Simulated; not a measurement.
# Sn2Na2Ru2, PBE: a self-consistent calculation at fixed positions

Program: an electronic-structure code (development build), plane waves with its own PAW datasets. The cell is a known structure type with other elements put in, at an estimated volume. It was generated, and needn't be a real material.

## Input

Lengths are in Å, energies in eV and positions fractional. Keys for the starting density, mixing and convergence are left out.

```yaml
crystal:
  lattice:
    - [1.728733, 2.994249, 0.0]
    - [-1.728733, 2.994249, 0.0]
    - [0.0, 0.0, 11.306783]
  atoms:
    - { symbol: Sn, position: [0.0, 0.0, 4.0e-05] }
    - { symbol: Sn, position: [0.0, 0.0, 0.50004] }
    - { symbol: Na, position: [0.3333, 0.3334, 0.2466] }
    - { symbol: Na, position: [0.6666, 0.6667, 0.7466] }
    - { symbol: Ru, position: [0.6667, 0.6666, 0.098] }
    - { symbol: Ru, position: [0.3334, 0.3333, 0.598] }
kpoints:
  mp_grid: { grid: [6, 6, 2], shift: [0.0, 0.0, 0.5] }
magnetization:
  spin_polarized: false
scf:
  occupations: { method: fermi_dirac }
  lower_state_search: "off"
hamiltonian:
  pseudopotentials: { kind: paw }
  xc: pbe
basis:
  ecutwfc: 420
```

## Result

- Free energy: -26770.9601 eV per cell, -4461.8267 eV per atom (its zero depends on the PAW datasets)
- Energy extrapolated to zero smearing: -26770.9019 eV per cell
- Valence electrons: 78
- k-points at the start of the run: 21
- Spin: not polarised

Electrons near each atom are the smooth valence density's integral over a sphere (radii in Å: Sn 1.40, Na 1.40, Ru 1.40). The spheres may overlap, only waves up to 11 Å⁻¹ are summed, and the values aren't ionic charges.

| Atom | Electrons |
|---|---|
| Sn 1 | 13.03 |
| Sn 2 | 13.03 |
| Na 3 | 8.57 |
| Na 4 | 8.57 |
| Ru 5 | 15.84 |
| Ru 6 | 15.84 |

Long-wave Fourier components of the smooth valence density, as its integral over the cell times exp(-iG·r), in electrons:

| h k l | d, Å | Re | Im |
|---|---|---|---|
| 0 0 2 | 5.653 | 16.6 | -26.9 |
| 0 1 0 | 2.994 | -0.14 | 0.00 |
| 1 0 0 | 2.994 | -0.14 | 0.00 |
| 1 1 0 | 2.994 | -0.13 | 0.00 |
| 0 1 1 | 2.894 | -1.94 | 13.2 |
| 0 1 -1 | 2.894 | 1.93 | 13.2 |
| 1 0 1 | 2.894 | -1.93 | 13.2 |
| 1 0 -1 | 2.894 | 1.94 | 13.2 |
| 1 1 1 | 2.894 | 1.94 | -13.2 |
| 1 1 -1 | 2.894 | -1.94 | -13.2 |
| 0 0 4 | 2.827 | 14.2 | -10.6 |
| 0 1 2 | 2.646 | 17.8 | 8.29 |
| 0 1 -2 | 2.646 | 17.8 | -8.30 |
| 1 0 2 | 2.646 | 17.8 | 8.30 |

This state isn't known to be the ground state.
